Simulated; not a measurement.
# Br5Pr2, PBE: a self-consistent calculation at fixed positions

Program: an electronic-structure code (development build), plane waves with its own PAW datasets. The cell is a crystal's, with a point defect. It was generated, and needn't be a real material.

## Input

Lengths are in Å, energies in eV and positions fractional. Keys for the starting density, mixing and convergence are left out.

```yaml
crystal:
  lattice:
    - [3.863041, 6.604119, -0.153977]
    - [-3.72934, 6.526926, 0.008068]
    - [-0.090306, -0.046946, 4.301152]
  atoms:
    - { symbol: Br, position: [0.942121, 0.315303, 0.747438] }
    - { symbol: Br, position: [0.596937, 0.321894, 0.272307] }
    - { symbol: Br, position: [0.693742, 0.928165, 0.75441] }
    - { symbol: Br, position: [0.099189, 0.574813, 0.221194] }
    - { symbol: Br, position: [0.386251, 0.70159, 0.758872] }
    - { symbol: Pr, position: [0.684055, 0.669632, 0.240958] }
    - { symbol: Pr, position: [0.355685, 0.314029, 0.772073] }
kpoints:
  mp_grid: { grid: [3, 3, 4], shift: [0.0, 0.0, 0.0] }
magnetization:
  spin_polarized: false
scf:
  occupations: { method: fermi_dirac }
  lower_state_search: "off"
hamiltonian:
  pseudopotentials: { kind: paw }
  xc: pbe
basis:
  ecutwfc: 420
```

## Result

- Free energy: -27795.3064 eV per cell, -3970.7581 eV per atom (its zero depends on the PAW datasets)
- Energy extrapolated to zero smearing: -27794.7411 eV per cell
- Valence electrons: 61
- k-points at the start of the run: 19
- Spin: not polarised

Electrons near each atom are the smooth valence density's integral over a sphere (radii in Å: Br 1.40, Pr 1.40). The spheres may overlap, only waves up to 11 Å⁻¹ are summed, and the values aren't ionic charges.

| Atom | Electrons |
|---|---|
| Br 1 | 6.09 |
| Br 2 | 6.22 |
| Br 3 | 6.21 |
| Br 4 | 6.21 |
| Br 5 | 6.14 |
| Pr 6 | 10.42 |
| Pr 7 | 10.49 |

Long-wave Fourier components of the smooth valence density, as its integral over the cell times exp(-iG·r), in electrons:

| h k l | d, Å | Re | Im |
|---|---|---|---|
| 1 0 0 | 6.625 | -11.7 | 5.02 |
| 1 1 0 | 6.563 | -8.39 | 4.00 |
| 0 1 0 | 6.513 | -15.7 | -0.36 |
| 0 0 1 | 4.298 | 2.13 | 4.66 |
| 2 1 0 | 3.823 | 6.76 | -6.95 |
| 1 -1 0 | 3.793 | 5.85 | 4.76 |
| 1 2 0 | 3.759 | 8.57 | -1.42 |
| 1 0 -1 | 3.686 | -9.65 | 0.95 |
| 1 1 -1 | 3.631 | 1.85 | 1.32 |
| 0 1 1 | 3.630 | 8.16 | 7.05 |
| 1 1 1 | 3.561 | -4.59 | 0.51 |
| 0 1 -1 | 3.546 | -9.78 | -5.76 |
| 1 0 1 | 3.530 | 9.18 | -3.19 |
| 2 0 0 | 3.312 | -2.97 | -1.60 |

This state isn't known to be the ground state.
